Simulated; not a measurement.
# Fe8Ti4, r2SCAN: a self-consistent calculation at fixed positions

Program: an electronic-structure code (development build), plane waves with its own PAW datasets. The cell is a slab in vacuum. It was generated, and needn't be a real material.

## Input

Lengths are in Å, energies in eV and positions fractional. Keys for the starting density, mixing and convergence are left out.

```yaml
crystal:
  lattice:
    - [4.559882, 0.0, 0.0]
    - [0.096277, -7.506042, 0.0]
    - [0.0, 0.0, 19.81086569]
  atoms:
    - { symbol: Fe, position: [0.271341, 0.006322, 0.49886448] }
    - { symbol: Fe, position: [0.237615, 0.509574, 0.50298796] }
    - { symbol: Fe, position: [0.985046, 0.250657, 0.46760651] }
    - { symbol: Fe, position: [0.248625, 0.767137, 0.42905748] }
    - { symbol: Fe, position: [0.527763, 0.269509, 0.4688885] }
    - { symbol: Fe, position: [0.51473, 0.742383, 0.5335398] }
    - { symbol: Fe, position: [0.287939, 0.236294, 0.56986868] }
    - { symbol: Fe, position: [0.029696, 0.751644, 0.53357449] }
    - { symbol: Ti, position: [0.745194, 0.078459, 0.57094253] }
    - { symbol: Ti, position: [0.743633, 0.553698, 0.43118975] }
    - { symbol: Ti, position: [0.756498, 0.42987, 0.55963668] }
    - { symbol: Ti, position: [0.753106, 0.940692, 0.43219962] }
kpoints:
  mp_grid: { grid: [4, 3, 1], shift: [0.5, 0.5, 0.0] }
magnetization:
  spin_polarized: false
scf:
  occupations: { method: fermi_dirac }
  lower_state_search: "off"
hamiltonian:
  pseudopotentials: { kind: paw }
  xc: r2scan
efield:
  axis: 3
  dipole_correction: true
basis:
  ecutwfc: 500
```

## Result

- Free energy: -45889.7968 eV per cell, -3824.1497 eV per atom (its zero depends on the PAW datasets)
- Energy extrapolated to zero smearing: -45889.4561 eV per cell
- Valence electrons: 176
- k-points at the start of the run: 6
- Spin: not polarised

Electrons near each atom are the smooth valence density's integral over a sphere (radii in Å: Fe 1.40, Ti 1.40). The spheres may overlap, only waves up to 11 Å⁻¹ are summed, and the values aren't ionic charges.

| Atom | Electrons |
|---|---|
| Fe 1 | 16.40 |
| Fe 2 | 16.48 |
| Fe 3 | 16.34 |
| Fe 4 | 15.95 |
| Fe 5 | 16.48 |
| Fe 6 | 16.19 |
| Fe 7 | 16.07 |
| Fe 8 | 16.29 |
| Ti 9 | 10.91 |
| Ti 10 | 10.87 |
| Ti 11 | 11.11 |
| Ti 12 | 10.83 |

Long-wave Fourier components of the smooth valence density, as its integral over the cell times exp(-iG·r), in electrons:

| h k l | d, Å | Re | Im |
|---|---|---|---|
| 0 0 1 | 19.811 | -166 | 0.03 |
| 0 0 2 | 9.905 | 138 | -0.26 |
| 0 1 0 | 7.506 | 0.05 | -1.86 |
| 0 1 1 | 7.019 | 7.85 | 2.13 |
| 0 1 -1 | 7.019 | -7.09 | 1.50 |
| 0 0 3 | 6.604 | -98.4 | 0.77 |
| 0 1 2 | 5.982 | -12.9 | -2.00 |
| 0 1 -2 | 5.982 | 9.85 | -1.36 |
| 0 1 3 | 4.958 | 12.3 | 1.31 |
| 0 1 -3 | 4.958 | -6.53 | 1.62 |
| 0 0 4 | 4.953 | 57.0 | -1.51 |
| 1 0 0 | 4.559 | -4.08 | -14.6 |
| 1 0 1 | 4.443 | 4.94 | 13.7 |
| 1 0 -1 | 4.443 | 2.55 | 16.7 |

This state isn't known to be the ground state.
